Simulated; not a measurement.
# InLi2O4, HSE06: a self-consistent calculation at fixed positions

Program: an electronic-structure code (development build), plane waves with its own PAW datasets. The cell is a crystal's, with a point defect. It was generated, and needn't be a real material.

## Input

Lengths are in Å, energies in eV and positions fractional. Keys for the starting density, mixing and convergence are left out.

```yaml
crystal:
  lattice:
    - [-0.01199, 4.112227, 0.155055]
    - [4.384763, -0.01199, -0.033786]
    - [2.222456, 1.88458, -4.568555]
  atoms:
    - { symbol: In, position: [0.691239, 0.262757, 0.529556] }
    - { symbol: Li, position: [0.48276, 0.48373, 0.018127] }
    - { symbol: Li, position: [0.232913, 0.721647, 0.501712] }
    - { symbol: O, position: [0.26431, 0.268886, 0.487656] }
    - { symbol: O, position: [0.043174, 0.54867, 0.971002] }
    - { symbol: O, position: [0.484258, 0.984029, 0.991025] }
    - { symbol: O, position: [0.75043, 0.684264, 0.503195] }
kpoints:
  mp_grid: { grid: [3, 3, 3], shift: [0, 0, 0] }
magnetization:
  spin_polarized: false
scf:
  occupations: { method: fermi_dirac }
hamiltonian:
  pseudopotentials: { kind: paw }
  xc: hse06
total_charge: 1
basis:
  ecutwfc: 420
```

## Result

The hybrid ran on the mesh above. Its free energy and density were then corrected to a 5×5×4 mesh, by adding the change that a PBE run showed between the two meshes.

- Free energy: -8273.7698 eV per cell, -1181.9671 eV per atom (its zero depends on the PAW datasets)
- Valence electrons: 42
- k-points at the start of the run: 14
- Spin: not polarised

Electrons near each atom are the smooth valence density's integral over a sphere (radii in Å: In 1.40, Li 1.40, O 0.95). The spheres may overlap, only waves up to 11 Å⁻¹ are summed, and the values aren't ionic charges.

| Atom | Electrons |
|---|---|
| In 1 | 12.07 |
| Li 2 | 3.16 |
| Li 3 | 3.19 |
| O 4 | 5.61 |
| O 5 | 5.19 |
| O 6 | 5.26 |
| O 7 | 5.60 |

Long-wave Fourier components of the smooth valence density, as its integral over the cell times exp(-iG·r), in electrons:

| h k l | d, Å | Re | Im |
|---|---|---|---|
| 0 0 1 | 4.619 | -9.98 | 2.50 |
| 0 1 1 | 3.984 | 2.79 | 8.41 |
| 0 1 0 | 3.938 | -5.74 | -5.39 |
| 1 0 0 | 3.857 | -5.76 | 4.08 |
| 1 0 1 | 3.653 | -0.80 | -7.53 |
| 1 -1 0 | 3.003 | -6.75 | -4.95 |
| 1 1 1 | 2.989 | -6.95 | 0.60 |
| 1 -1 -1 | 2.595 | -6.45 | 6.59 |
| 1 1 0 | 2.560 | -4.87 | 3.29 |
| 1 0 -1 | 2.555 | 1.82 | -5.96 |
| 0 1 2 | 2.538 | -6.24 | -3.55 |
| 0 1 -1 | 2.502 | 0.80 | 6.44 |
| 1 1 2 | 2.462 | -5.02 | -1.67 |
| 1 -1 1 | 2.447 | -5.01 | 1.55 |

This state isn't known to be the ground state.
